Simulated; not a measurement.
# NaPd3, a composed functional: a self-consistent calculation at fixed positions

Program: an electronic-structure code (development build), plane waves with its own PAW datasets. The cell is a known structure type with other elements put in, then strained and with its atoms displaced. It was generated, and needn't be a real material.

## Input

Lengths are in Å, energies in eV and positions fractional. Keys for the starting density, mixing and convergence are left out.

```yaml
crystal:
  lattice:
    - [3.881762, 0.012191, -0.001535]
    - [0.012191, 3.898227, 0.004548]
    - [-0.001535, 0.004548, 3.888687]
  atoms:
    - { symbol: Na, position: [0.002653, 0.954151, 0.012607] }
    - { symbol: Pd, position: [0.027627, 0.515417, 0.492362] }
    - { symbol: Pd, position: [0.54305, 0.006483, 0.52897] }
    - { symbol: Pd, position: [0.513437, 0.476914, 0.962226] }
kpoints:
  mp_grid: { grid: [3, 3, 3], shift: [0, 0, 0] }
magnetization:
  spin_polarized: false
scf:
  occupations: { method: fermi_dirac }
hamiltonian:
  pseudopotentials: { kind: paw }
  xc: { preset: r2scan0, exx: 0.314 }
basis:
  ecutwfc: 500
```

## Result

The hybrid ran on the mesh above. Its free energy and density were then corrected to a 5×5×5 mesh, by adding the change that an r2SCAN run showed between the two meshes.

- Free energy: -22440.8863 eV per cell, -5610.2216 eV per atom (its zero depends on the PAW datasets)
- Valence electrons: 63
- k-points at the start of the run: 14
- Spin: not polarised

Electrons near each atom are the smooth valence density's integral over a sphere (radii in Å: Na 1.40, Pd 1.40). The spheres may overlap, only waves up to 11 Å⁻¹ are summed, and the values aren't ionic charges.

| Atom | Electrons |
|---|---|
| Na 1 | 8.80 |
| Pd 2 | 17.42 |
| Pd 3 | 17.44 |
| Pd 4 | 17.45 |

Long-wave Fourier components of the smooth valence density, as its integral over the cell times exp(-iG·r), in electrons:

| h k l | d, Å | Re | Im |
|---|---|---|---|
| 0 1 0 | 3.898 | -6.58 | 0.88 |
| 0 0 1 | 3.889 | -6.64 | 4.51 |
| 1 0 0 | 3.882 | -6.10 | 2.35 |
| 1 1 0 | 2.759 | -3.82 | 8.64 |
| 0 1 1 | 2.756 | -3.59 | -0.87 |
| 0 1 -1 | 2.750 | -4.84 | 0.21 |
| 1 0 -1 | 2.748 | -3.69 | 5.27 |
| 1 0 1 | 2.746 | -5.37 | -5.66 |
| 1 -1 0 | 2.742 | -4.71 | -1.09 |
| 1 1 1 | 2.252 | 30.3 | -2.42 |
| 1 1 -1 | 2.249 | 31.0 | -3.43 |
| 1 -1 -1 | 2.243 | 30.8 | -6.71 |
| 1 -1 1 | 2.239 | 30.7 | -5.80 |
| 0 2 0 | 1.949 | 25.4 | 2.92 |

This state isn't known to be the ground state.
